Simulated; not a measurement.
# Sc5Pd4Si6, r2SCAN: a self-consistent calculation at fixed positions

Program: an electronic-structure code (development build), plane waves with its own PAW datasets. The cell is a slab in vacuum. It was generated, and needn't be a real material.

## Input

Lengths are in Å, energies in eV and positions fractional. Keys for the starting density, mixing and convergence are left out.

```yaml
crystal:
  lattice:
    - [8.510039, 0.0, 0.0]
    - [-3.25186, 7.672598, 0.0]
    - [0.0, 0.0, 20.39125877]
  atoms:
    - { symbol: Sc, position: [0.087735, 0.933454, 0.53122036] }
    - { symbol: Sc, position: [0.740609, 0.267315, 0.41684528] }
    - { symbol: Sc, position: [0.339409, 0.68517, 0.50520449] }
    - { symbol: Sc, position: [0.711678, 0.662439, 0.45313869] }
    - { symbol: Sc, position: [0.357805, 0.299955, 0.45047521] }
    - { symbol: Pd, position: [0.186827, 0.358898, 0.57219488] }
    - { symbol: Pd, position: [0.679487, 0.848956, 0.58315472] }
    - { symbol: Pd, position: [0.969789, 0.516507, 0.49814189] }
    - { symbol: Pd, position: [0.477303, 0.073787, 0.51604842] }
    - { symbol: Si, position: [0.036336, 0.76328, 0.42467024] }
    - { symbol: Si, position: [0.271269, 0.924873, 0.43042499] }
    - { symbol: Si, position: [0.016449, 0.238979, 0.48334755] }
    - { symbol: Si, position: [0.74959, 0.985766, 0.49935773] }
    - { symbol: Si, position: [0.656567, 0.360387, 0.53132193] }
    - { symbol: Si, position: [0.495024, 0.531487, 0.55534467] }
kpoints:
  mp_grid: { grid: [3, 3, 1], shift: [0.5, 0.0, 0.0] }
magnetization:
  spin_polarized: false
scf:
  occupations: { method: fermi_dirac }
  lower_state_search: "off"
hamiltonian:
  pseudopotentials: { kind: paw }
  xc: r2scan
efield:
  axis: 3
  dipole_correction: true
  amplitude: 0.177
basis:
  ecutwfc: 500
```

## Result

- Free energy: -42475.9800 eV per cell, -2831.7320 eV per atom (its zero depends on the PAW datasets)
- Energy extrapolated to zero smearing: -42475.7877 eV per cell
- Valence electrons: 151
- k-points at the start of the run: 5
- Spin: not polarised

Electrons near each atom are the smooth valence density's integral over a sphere (radii in Å: Sc 1.40, Pd 1.40, Si 1.40). The spheres may overlap, only waves up to 11 Å⁻¹ are summed, and the values aren't ionic charges.

| Atom | Electrons |
|---|---|
| Sc 1 | 9.44 |
| Sc 2 | 9.41 |
| Sc 3 | 9.52 |
| Sc 4 | 9.48 |
| Sc 5 | 9.40 |
| Pd 6 | 17.34 |
| Pd 7 | 17.47 |
| Pd 8 | 17.41 |
| Pd 9 | 17.46 |
| Si 10 | 3.80 |
| Si 11 | 3.78 |
| Si 12 | 3.49 |
| Si 13 | 3.96 |
| Si 14 | 3.50 |
| Si 15 | 3.55 |

Long-wave Fourier components of the smooth valence density, as its integral over the cell times exp(-iG·r), in electrons:

| h k l | d, Å | Re | Im |
|---|---|---|---|
| 0 0 1 | 20.391 | -141 | 7.07 |
| 0 0 2 | 10.196 | 113 | -12.7 |
| 1 0 0 | 7.835 | -5.96 | 0.20 |
| 0 1 0 | 7.673 | -5.38 | -2.84 |
| 1 0 1 | 7.314 | 8.81 | -0.48 |
| 1 0 -1 | 7.314 | 1.67 | 2.61 |
| 0 1 1 | 7.181 | 1.06 | 5.94 |
| 0 1 -1 | 7.181 | 9.60 | -0.87 |
| 1 -1 0 | 7.020 | -4.17 | 4.91 |
| 0 0 3 | 6.797 | -77.0 | 15.6 |
| 1 -1 1 | 6.638 | -10.4 | 5.05 |
| 1 -1 -1 | 6.638 | 21.5 | -10.8 |
| 1 0 2 | 6.213 | -10.2 | -1.98 |
| 1 0 -2 | 6.213 | 3.45 | -6.67 |

This state isn't known to be the ground state.
